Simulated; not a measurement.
# IrS2Rb, HSE06: a self-consistent calculation at fixed positions

Program: an electronic-structure code (development build), plane waves with its own PAW datasets. The cell is a known structure type with other elements put in, then strained and with its atoms displaced. It was generated, and needn't be a real material.

## Input

Lengths are in Å, energies in eV and positions fractional. Keys for the starting density, mixing and convergence are left out.

```yaml
crystal:
  lattice:
    - [2.019556, 3.407454, 0.022375]
    - [-1.914214, 3.346635, -0.064077]
    - [0.124033, -2.295684, 7.488221]
  atoms:
    - { symbol: Ir, position: [0.498309, 0.520003, 0.501182] }
    - { symbol: S, position: [0.197469, 0.270502, 0.70348] }
    - { symbol: S, position: [0.74348, 0.760563, 0.277386] }
    - { symbol: Rb, position: [0.985398, 0.983351, 0.973109] }
kpoints:
  mp_grid: { grid: [3, 3, 1], shift: [0, 0, 0] }
magnetization:
  spin_polarized: false
scf:
  occupations: { method: gaussian, width: 0.0337 }
hamiltonian:
  pseudopotentials: { kind: paw }
  xc: hse06
basis:
  ecutwfc: 420
```

## Result

The hybrid ran on the mesh above. Its free energy and density were then corrected to a 5×6×3 mesh, by adding the change that a PBE run showed between the two meshes.

- Free energy: -17011.9803 eV per cell, -4252.9951 eV per atom (its zero depends on the PAW datasets)
- Valence electrons: 38
- k-points at the start of the run: 5
- Spin: not polarised

Electrons near each atom are the smooth valence density's integral over a sphere (radii in Å: Ir 1.40, S 1.32, Rb 1.40). The spheres may overlap, only waves up to 11 Å⁻¹ are summed, and the values aren't ionic charges.

| Atom | Electrons |
|---|---|
| Ir 1 | 15.34 |
| S 2 | 5.20 |
| S 3 | 5.12 |
| Rb 4 | 7.53 |

Long-wave Fourier components of the smooth valence density, as its integral over the cell times exp(-iG·r), in electrons:

| h k l | d, Å | Re | Im |
|---|---|---|---|
| 0 0 1 | 7.468 | -10.4 | 1.23 |
| 0 0 2 | 3.734 | 10.4 | 0.80 |
| 1 0 0 | 3.420 | -5.30 | 0.48 |
| 1 1 -1 | 3.344 | -5.31 | 1.32 |
| 0 1 0 | 3.293 | -6.19 | 1.84 |
| 1 0 -1 | 3.263 | 9.36 | -0.92 |
| 0 1 -1 | 3.249 | 9.46 | -0.65 |
| 1 1 0 | 3.220 | 9.12 | -0.85 |
| 1 0 1 | 2.976 | 18.4 | 2.21 |
| 1 1 -2 | 2.908 | 18.1 | -1.66 |
| 0 1 1 | 2.822 | 17.3 | -0.39 |
| 0 1 -2 | 2.741 | -3.40 | -0.29 |
| 1 0 -2 | 2.690 | -4.10 | -0.99 |
| 1 1 1 | 2.679 | -4.05 | 2.55 |

This state isn't known to be the ground state.
